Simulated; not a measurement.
# ErBr2, a composed functional: a self-consistent calculation at fixed positions

Program: an electronic-structure code (development build), plane waves with its own PAW datasets. The cell is a known structure type with other elements put in, at an estimated volume. It was generated, and needn't be a real material.

## Input

Lengths are in Å, energies in eV and positions fractional. Keys for the starting density, mixing and convergence are left out.

```yaml
crystal:
  lattice:
    - [0.0, 3.50579623, 3.50579623]
    - [3.50579623, 0.0, 3.50579623]
    - [3.50579623, 3.50579623, 0.0]
  atoms:
    - { symbol: Er, position: [0.0, 0.0, 0.0] }
    - { symbol: Br, position: [0.25, 0.25, 0.25] }
    - { symbol: Br, position: [0.75, 0.75, 0.75] }
kpoints:
  mp_grid: { grid: [5, 5, 5], shift: [0.0, 0.0, 0.0] }
magnetization:
  spin_polarized: false
scf:
  occupations: { method: gaussian, width: 0.0221 }
  lower_state_search: "off"
hamiltonian:
  pseudopotentials: { kind: paw }
  xc: { exchange: { pbe: 0.41, rpbe: 0.59 }, correlation: lda }
basis:
  ecutwfc: 420
```

## Result

- Free energy: -17830.6464 eV per cell, -5943.5488 eV per atom (its zero depends on the PAW datasets)
- Energy extrapolated to zero smearing: -17830.6358 eV per cell
- Valence electrons: 36
- k-points at the start of the run: 10
- Spin: not polarised

Electrons near each atom are the smooth valence density's integral over a sphere (radii in Å: Er 1.40, Br 1.40). The spheres may overlap, only waves up to 11 Å⁻¹ are summed, and the values aren't ionic charges.

| Atom | Electrons |
|---|---|
| Er 1 | 19.99 |
| Br 2 | 6.23 |
| Br 3 | 6.23 |

Long-wave Fourier components of the smooth valence density, as its integral over the cell times exp(-iG·r), in electrons:

| h k l | d, Å | Re | Im |
|---|---|---|---|
| 0 0 1 | 4.048 | 17.1 | 0.00 |
| 0 1 0 | 4.048 | 17.1 | 0.00 |
| 1 0 0 | 4.048 | 17.1 | 0.00 |
| 1 1 1 | 4.048 | 17.1 | 0.00 |
| 0 1 1 | 3.506 | 8.49 | 0.00 |
| 1 0 1 | 3.506 | 8.49 | 0.00 |
| 1 1 0 | 3.506 | 8.49 | 0.00 |
| 0 1 -1 | 2.479 | 16.6 | 0.00 |
| 1 0 -1 | 2.479 | 16.6 | 0.00 |
| 1 1 2 | 2.479 | 16.6 | 0.00 |
| 1 2 1 | 2.479 | 16.6 | 0.00 |
| 1 -1 0 | 2.479 | 16.6 | 0.00 |
| 2 1 1 | 2.479 | 16.6 | 0.00 |
| 0 1 2 | 2.114 | 11.1 | 0.00 |

A later search on this cell and these settings reached a state 4.8 meV per atom lower, so the state above isn't the ground state.
